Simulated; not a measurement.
# Cu5Nd, PBE: a self-consistent calculation at fixed positions

Program: an electronic-structure code (development build), plane waves with its own PAW datasets. The cell is a known structure type with other elements put in, at an estimated volume. It was generated, and needn't be a real material.

## Input

Lengths are in Å, energies in eV and positions fractional. Keys for the starting density, mixing and convergence are left out.

```yaml
crystal:
  lattice:
    - [2.5049777, 4.3387487, 0.0]
    - [-2.5049777, 4.3387487, 0.0]
    - [0.0, 0.0, 4.13844031]
  atoms:
    - { symbol: Cu, position: [0.3333, 0.3334, 0.0], spin: 1.0 }
    - { symbol: Cu, position: [0.6666, 0.6667, 0.0], spin: 1.0 }
    - { symbol: Cu, position: [0.5, 0.5, 0.5], spin: 1.0 }
    - { symbol: Cu, position: [0.5, 0.0, 0.5], spin: 1.0 }
    - { symbol: Cu, position: [0.0, 0.5, 0.5], spin: 1.0 }
    - { symbol: Nd, position: [0.0, 0.0, 0.0], spin: 3.0 }
kpoints:
  mp_grid: { grid: [4, 4, 4], shift: [0.0, 0.0, 0.0] }
magnetization:
  spin_polarized: true
scf:
  occupations: { method: cold, width: 0.2796 }
hamiltonian:
  pseudopotentials: { kind: paw }
  xc: pbe
basis:
  ecutwfc: 420
```

## Result

- Free energy: -40457.6056 eV per cell, -6742.9343 eV per atom (its zero depends on the PAW datasets)
- Energy extrapolated to zero smearing: -40457.6090 eV per cell
- Valence electrons: 109
- k-points at the start of the run: 36 (the crystal's symmetry wasn't imposed)
- Spin: collinear
- Total spin moment of the cell: about 3.8 μB

Electrons near each atom are the smooth valence density's integral over a sphere (radii in Å: Cu 1.40, Nd 1.40). The spheres may overlap, only waves up to 11 Å⁻¹ are summed, and the values aren't ionic charges. The spin moments are the program's own, from other spheres that don't overlap.

| Atom | Electrons | Spin moment, μB |
|---|---|---|
| Cu 1 | 18.77 | 0.02 |
| Cu 2 | 18.77 | 0.02 |
| Cu 3 | 18.81 | 0.04 |
| Cu 4 | 18.81 | 0.04 |
| Cu 5 | 18.81 | 0.04 |
| Nd 6 | 11.64 | 3.26 |

Long-wave Fourier components of the smooth valence density, as its integral over the cell times exp(-iG·r), in electrons:

| h k l | d, Å | Re | Im |
|---|---|---|---|
| 1 1 0 | 4.339 | -23.8 | 0.00 |
| 0 1 0 | 4.339 | -23.8 | 0.01 |
| 1 0 0 | 4.339 | -23.8 | -0.01 |
| 0 0 1 | 4.138 | -7.23 | 0.00 |
| 1 1 1 | 2.995 | 6.58 | 0.00 |
| 1 1 -1 | 2.995 | 6.58 | 0.00 |
| 0 1 1 | 2.995 | 6.57 | 0.00 |
| 0 1 -1 | 2.995 | 6.57 | 0.00 |
| 1 0 1 | 2.995 | 6.57 | 0.00 |
| 1 0 -1 | 2.995 | 6.57 | 0.00 |
| 1 2 0 | 2.505 | 18.3 | -0.01 |
| 2 1 0 | 2.505 | 18.3 | 0.01 |
| 1 -1 0 | 2.505 | 18.3 | 0.02 |
| 2 2 0 | 2.169 | 28.0 | 0.00 |

This state isn't known to be the ground state. An open f shell has many self-consistent states, and a run often ends in a higher one.
